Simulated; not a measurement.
# Pt4Sc4Si4, a composed functional: a self-consistent calculation at fixed positions

Program: an electronic-structure code (development build), plane waves with its own PAW datasets. The cell is a known structure type with other elements put in, then strained and with its atoms displaced. It was generated, and needn't be a real material.

## Input

Lengths are in Å, energies in eV and positions fractional. Keys for the starting density, mixing and convergence are left out.

```yaml
crystal:
  lattice:
    - [6.680684, 0.078487, 0.053656]
    - [0.04642, 4.047354, -0.047135]
    - [0.061321, -0.091081, 7.591839]
  atoms:
    - { symbol: Pt, position: [0.138096, 0.247864, 0.082416] }
    - { symbol: Pt, position: [0.362153, 0.782712, 0.568148] }
    - { symbol: Pt, position: [0.64061, 0.242402, 0.419327] }
    - { symbol: Pt, position: [0.847052, 0.738307, 0.954212] }
    - { symbol: Sc, position: [0.046687, 0.275209, 0.677383] }
    - { symbol: Sc, position: [0.463486, 0.772748, 0.172008] }
    - { symbol: Sc, position: [0.555945, 0.260459, 0.830173] }
    - { symbol: Sc, position: [0.970725, 0.742989, 0.31267] }
    - { symbol: Si, position: [0.255827, 0.189395, 0.370444] }
    - { symbol: Si, position: [0.245191, 0.727499, 0.873596] }
    - { symbol: Si, position: [0.775566, 0.268757, 0.112572] }
    - { symbol: Si, position: [0.750581, 0.765162, 0.610258] }
kpoints:
  mp_grid: { grid: [3, 5, 3], shift: [0.0, 0.0, 0.5] }
magnetization:
  spin_polarized: false
scf:
  occupations: { method: fermi_dirac }
  lower_state_search: "off"
hamiltonian:
  pseudopotentials: { kind: paw }
  xc: { exchange: r2scan, correlation: pbe }
basis:
  ecutwfc: 500
```

## Result

- Free energy: -61270.5106 eV per cell, -5105.8759 eV per atom (its zero depends on the PAW datasets)
- Energy extrapolated to zero smearing: -61270.3966 eV per cell
- Valence electrons: 132
- k-points at the start of the run: 23
- Spin: not polarised

Electrons near each atom are the smooth valence density's integral over a sphere (radii in Å: Pt 1.40, Sc 1.40, Si 1.40). The spheres may overlap, only waves up to 11 Å⁻¹ are summed, and the values aren't ionic charges.

| Atom | Electrons |
|---|---|
| Pt 1 | 17.22 |
| Pt 2 | 17.13 |
| Pt 3 | 17.09 |
| Pt 4 | 17.21 |
| Sc 5 | 9.49 |
| Sc 6 | 9.55 |
| Sc 7 | 9.50 |
| Sc 8 | 9.59 |
| Si 9 | 3.85 |
| Si 10 | 3.57 |
| Si 11 | 3.98 |
| Si 12 | 3.52 |

Long-wave Fourier components of the smooth valence density, as its integral over the cell times exp(-iG·r), in electrons:

| h k l | d, Å | Re | Im |
|---|---|---|---|
| 0 0 1 | 7.590 | 1.98 | -5.07 |
| 1 0 0 | 6.679 | -0.26 | 1.16 |
| 1 0 1 | 5.055 | 19.7 | 1.00 |
| 1 0 -1 | 4.973 | 18.4 | 5.04 |
| 0 1 0 | 4.046 | 2.04 | -0.08 |
| 0 0 2 | 3.795 | 15.5 | -3.37 |
| 0 1 -1 | 3.606 | -3.79 | 2.93 |
| 0 1 1 | 3.535 | -3.31 | -1.15 |
| 1 1 0 | 3.497 | -4.44 | -3.91 |
| 1 -1 0 | 3.425 | -4.41 | -1.84 |
| 2 0 0 | 3.339 | 7.44 | -2.75 |
| 1 0 2 | 3.323 | -28.9 | -1.08 |
| 1 0 -2 | 3.276 | 26.8 | 7.03 |
| 1 1 -1 | 3.191 | -25.3 | -0.47 |

This state isn't known to be the ground state.
